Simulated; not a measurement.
# ZnC6O6, r2SCAN: a self-consistent calculation at fixed positions

Program: an electronic-structure code (development build), plane waves with its own PAW datasets. The system is an isolated atom, molecule or cluster in a periodic box.

## Input

Lengths are in Å, energies in eV and positions fractional. Keys for the starting density, mixing and convergence are left out.

```yaml
crystal:
  lattice:
    - [12.69983, 0.0, 0.0]
    - [0.0, 12.628051, 0.0]
    - [0.0, 0.0, 12.727257]
  atoms:
    - { symbol: Zn, position: [0.491689134, 0.495844792, 0.492837419] }
    - { symbol: C, position: [0.546586278, 0.366683561, 0.443989621] }
    - { symbol: O, position: [0.561217231, 0.278967394, 0.412978997] }
    - { symbol: C, position: [0.465733853, 0.540287307, 0.347421349] }
    - { symbol: O, position: [0.450939103, 0.563443229, 0.276792904] }
    - { symbol: C, position: [0.458897201, 0.634486151, 0.543212064] }
    - { symbol: O, position: [0.426158248, 0.721032606, 0.572685861] }
    - { symbol: C, position: [0.5327695, 0.460843736, 0.635844433] }
    - { symbol: O, position: [0.562838944, 0.441936365, 0.723207096] }
    - { symbol: C, position: [0.641800549, 0.551250106, 0.481023984] }
    - { symbol: O, position: [0.72260931, 0.582479297, 0.463545505] }
    - { symbol: C, position: [0.359992055, 0.444344832, 0.513250365] }
    - { symbol: O, position: [0.27739069, 0.420038758, 0.527373841] }
kpoints:
  mp_grid: { grid: [1, 1, 1], shift: [0.0, 0.0, 0.0] }
magnetization:
  spin_polarized: false
scf:
  occupations: { method: methfessel_paxton, width: 0.1643 }
  lower_state_search: "off"
hamiltonian:
  pseudopotentials: { kind: paw }
  xc: r2scan
basis:
  ecutwfc: 500
```

## Result

- Free energy: -8227.7142 eV per cell, -632.9011 eV per atom (its zero depends on the PAW datasets)
- Energy extrapolated to zero smearing: -8227.6895 eV per cell
- Valence electrons: 72
- k-points at the start of the run: 1
- Spin: not polarised

Electrons near each atom are the smooth valence density's integral over a sphere (radii in Å: Zn 1.40, C 1.06, O 0.95). The spheres may overlap, only waves up to 11 Å⁻¹ are summed, and the values aren't ionic charges.

| Atom | Electrons |
|---|---|
| Zn 1 | 13.11 |
| C 2 | 4.67 |
| O 3 | 5.91 |
| C 4 | 5.91 |
| O 5 | 6.38 |
| C 6 | 4.47 |
| O 7 | 5.85 |
| C 8 | 4.56 |
| O 9 | 5.89 |
| C 10 | 4.94 |
| O 11 | 6.04 |
| C 12 | 5.14 |
| O 13 | 6.07 |

Long-wave Fourier components of the smooth valence density, as its integral over the cell times exp(-iG·r), in electrons:

| h k l | d, Å | Re | Im |
|---|---|---|---|
| 0 0 1 | 12.727 | -55.3 | -1.82 |
| 1 0 0 | 12.700 | -55.3 | -0.37 |
| 0 1 0 | 12.628 | -54.7 | -0.11 |
| 1 0 1 | 8.990 | 40.9 | 2.55 |
| 1 0 -1 | 8.990 | 39.6 | -0.77 |
| 0 1 1 | 8.964 | 40.6 | 1.21 |
| 0 1 -1 | 8.964 | 41.1 | -1.18 |
| 1 1 0 | 8.955 | 41.8 | 0.34 |
| 1 -1 0 | 8.955 | 40.5 | -0.19 |
| 1 1 1 | 7.324 | -25.1 | -1.53 |
| 1 1 -1 | 7.324 | -29.9 | 0.10 |
| 1 -1 1 | 7.324 | -29.5 | -1.63 |
| 1 -1 -1 | 7.324 | -30.5 | 0.97 |
| 0 0 2 | 6.364 | 27.4 | 2.60 |

This state isn't known to be the ground state.
